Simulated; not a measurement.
# Se4I4Sb4, PBE with spin-orbit coupling: a self-consistent calculation at fixed positions

Program: an electronic-structure code (development build), plane waves with its own PAW datasets. The cell is a known structure type with other elements put in, then strained and with its atoms displaced. It was generated, and needn't be a real material.

## Input

Lengths are in Å, energies in eV and positions fractional. Keys for the starting density, mixing and convergence are left out.

```yaml
crystal:
  lattice:
    - [8.92089, -0.010718, 0.114819]
    - [-0.005079, 4.227396, -0.011176]
    - [-0.539164, -0.025219, 9.729452]
  atoms:
    - { symbol: Se, position: [0.092709, 0.045062, 0.181751] }
    - { symbol: Se, position: [0.400422, 0.508629, 0.314243] }
    - { symbol: Se, position: [0.902711, 0.950962, 0.816374] }
    - { symbol: Se, position: [0.608343, 0.466318, 0.685538] }
    - { symbol: I, position: [0.269983, 0.465388, 0.92021] }
    - { symbol: I, position: [0.242739, 0.980403, 0.601114] }
    - { symbol: I, position: [0.72349, 0.543072, 0.077952] }
    - { symbol: I, position: [0.785077, 0.049607, 0.408294] }
    - { symbol: Sb, position: [0.356861, 0.12427, 0.15081] }
    - { symbol: Sb, position: [0.153673, 0.649039, 0.362064] }
    - { symbol: Sb, position: [0.638217, 0.848641, 0.871388] }
    - { symbol: Sb, position: [0.852425, 0.362855, 0.631359] }
kpoints:
  mp_grid: { grid: [2, 4, 2], shift: [0.0, 0.0, 0.5] }
magnetization:
  noncollinear: true
  spin_orbit: true
scf:
  occupations: { method: fermi_dirac }
hamiltonian:
  pseudopotentials: { kind: paw_fr }
  xc: pbe
basis:
  ecutwfc: 420
```

## Result

- Free energy: -77887.4193 eV per cell, -6490.6183 eV per atom (its zero depends on the PAW datasets)
- Energy extrapolated to zero smearing: -77887.4191 eV per cell
- Valence electrons: 192
- k-points at the start of the run: 8
- Spin: spinor wavefunctions, with every site's spin moment under 0.01 μB

Electrons near each atom are the smooth valence density's integral over a sphere (radii in Å: Se 1.40, I 1.40, Sb 1.40). The spheres may overlap, only waves up to 11 Å⁻¹ are summed, and the values aren't ionic charges.

| Atom | Electrons |
|---|---|
| Se 1 | 15.18 |
| Se 2 | 15.39 |
| Se 3 | 15.12 |
| Se 4 | 15.32 |
| I 5 | 15.10 |
| I 6 | 15.08 |
| I 7 | 15.21 |
| I 8 | 15.17 |
| Sb 9 | 13.33 |
| Sb 10 | 13.24 |
| Sb 11 | 13.31 |
| Sb 12 | 13.32 |

Long-wave Fourier components of the smooth valence density, as its integral over the cell times exp(-iG·r), in electrons:

| h k l | d, Å | Re | Im |
|---|---|---|---|
| 0 0 1 | 9.736 | 1.65 | -0.54 |
| 1 0 0 | 8.914 | -0.77 | -0.04 |
| 1 0 -1 | 6.718 | 22.8 | 0.57 |
| 1 0 1 | 6.439 | -40.2 | 0.13 |
| 0 0 2 | 4.868 | -19.2 | -0.15 |
| 2 0 0 | 4.457 | -44.8 | 3.40 |
| 1 0 -2 | 4.351 | 1.11 | 3.09 |
| 0 1 0 | 4.227 | -0.26 | -1.66 |
| 1 0 2 | 4.198 | -0.63 | 4.66 |
| 2 0 -1 | 4.119 | -0.49 | -4.06 |
| 2 0 1 | 3.989 | 3.53 | -7.83 |
| 0 1 -1 | 3.885 | 0.29 | 5.93 |
| 0 1 1 | 3.870 | -6.87 | 3.84 |
| 1 -1 0 | 3.824 | 31.0 | -2.00 |

This state isn't known to be the ground state.
